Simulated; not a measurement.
# NbO6ClBa2, B3LYP5: a self-consistent calculation at fixed positions

Program: an electronic-structure code (development build), plane waves with its own PAW datasets. The cell is a known structure type with other elements put in, at an estimated volume. It was generated, and needn't be a real material.

## Input

Lengths are in Å, energies in eV and positions fractional. Keys for the starting density, mixing and convergence are left out.

```yaml
crystal:
  lattice:
    - [0.0, 6.015736, 0.0]
    - [6.015736, 0.0, 0.0]
    - [3.007868, 3.007868, -4.272198]
  atoms:
    - { symbol: Nb, position: [0.5, 0.5, 0.0] }
    - { symbol: O, position: [0.269, 0.269, 0.462] }
    - { symbol: O, position: [0.731, 0.731, 0.538] }
    - { symbol: Cl, position: [0.0, 0.0, 0.0] }
    - { symbol: O, position: [0.3, 0.242, 0.0] }
    - { symbol: O, position: [0.242, 0.7, 0.0] }
    - { symbol: O, position: [0.7, 0.758, 0.0] }
    - { symbol: O, position: [0.758, 0.3, 0.0] }
    - { symbol: Ba, position: [0.75, 0.25, 0.5] }
    - { symbol: Ba, position: [0.25, 0.75, 0.5] }
kpoints:
  mp_grid: { grid: [2, 2, 3], shift: [0, 0, 0] }
magnetization:
  spin_polarized: false
scf:
  occupations: { method: fermi_dirac }
hamiltonian:
  pseudopotentials: { kind: paw }
  xc: b3lyp5
basis:
  ecutwfc: 420
```

## Result

The hybrid ran on the mesh above. Its free energy and density were then corrected to a 4×4×4 mesh, by adding the change that a BLYP run showed between the two meshes.

- Free energy: -20974.3575 eV per cell, -2097.4358 eV per atom (its zero depends on the PAW datasets)
- Valence electrons: 76
- k-points at the start of the run: 8
- Spin: not polarised

Electrons near each atom are the smooth valence density's integral over a sphere (radii in Å: Nb 1.40, O 0.95, Cl 1.28, Ba 1.40). The spheres may overlap, only waves up to 11 Å⁻¹ are summed, and the values aren't ionic charges.

| Atom | Electrons |
|---|---|
| Nb 1 | 12.15 |
| O 2 | 5.62 |
| O 3 | 5.62 |
| Cl 4 | 5.84 |
| O 5 | 5.65 |
| O 6 | 5.65 |
| O 7 | 5.65 |
| O 8 | 5.65 |
| Ba 9 | 7.32 |
| Ba 10 | 7.32 |

Long-wave Fourier components of the smooth valence density, as its integral over the cell times exp(-iG·r), in electrons:

| h k l | d, Å | Re | Im |
|---|---|---|---|
| 0 1 0 | 4.919 | -8.58 | 0.00 |
| 0 1 1 | 4.919 | -8.58 | 0.00 |
| 1 0 0 | 4.919 | -8.58 | 0.00 |
| 1 0 1 | 4.919 | -8.58 | 0.00 |
| 0 0 1 | 4.272 | 13.5 | 0.00 |
| 1 1 1 | 4.254 | 12.7 | 0.00 |
| 1 -1 0 | 4.254 | 12.7 | 0.00 |
| 1 1 0 | 3.014 | 7.75 | 0.00 |
| 1 1 2 | 3.014 | 7.73 | 0.00 |
| 1 -1 1 | 3.014 | 7.74 | 0.00 |
| 1 -1 -1 | 3.014 | 7.74 | 0.00 |
| 0 2 1 | 3.008 | 9.44 | 0.00 |
| 2 0 1 | 3.008 | 9.44 | 0.00 |
| 0 1 2 | 2.574 | -2.13 | 0.00 |

This state isn't known to be the ground state.
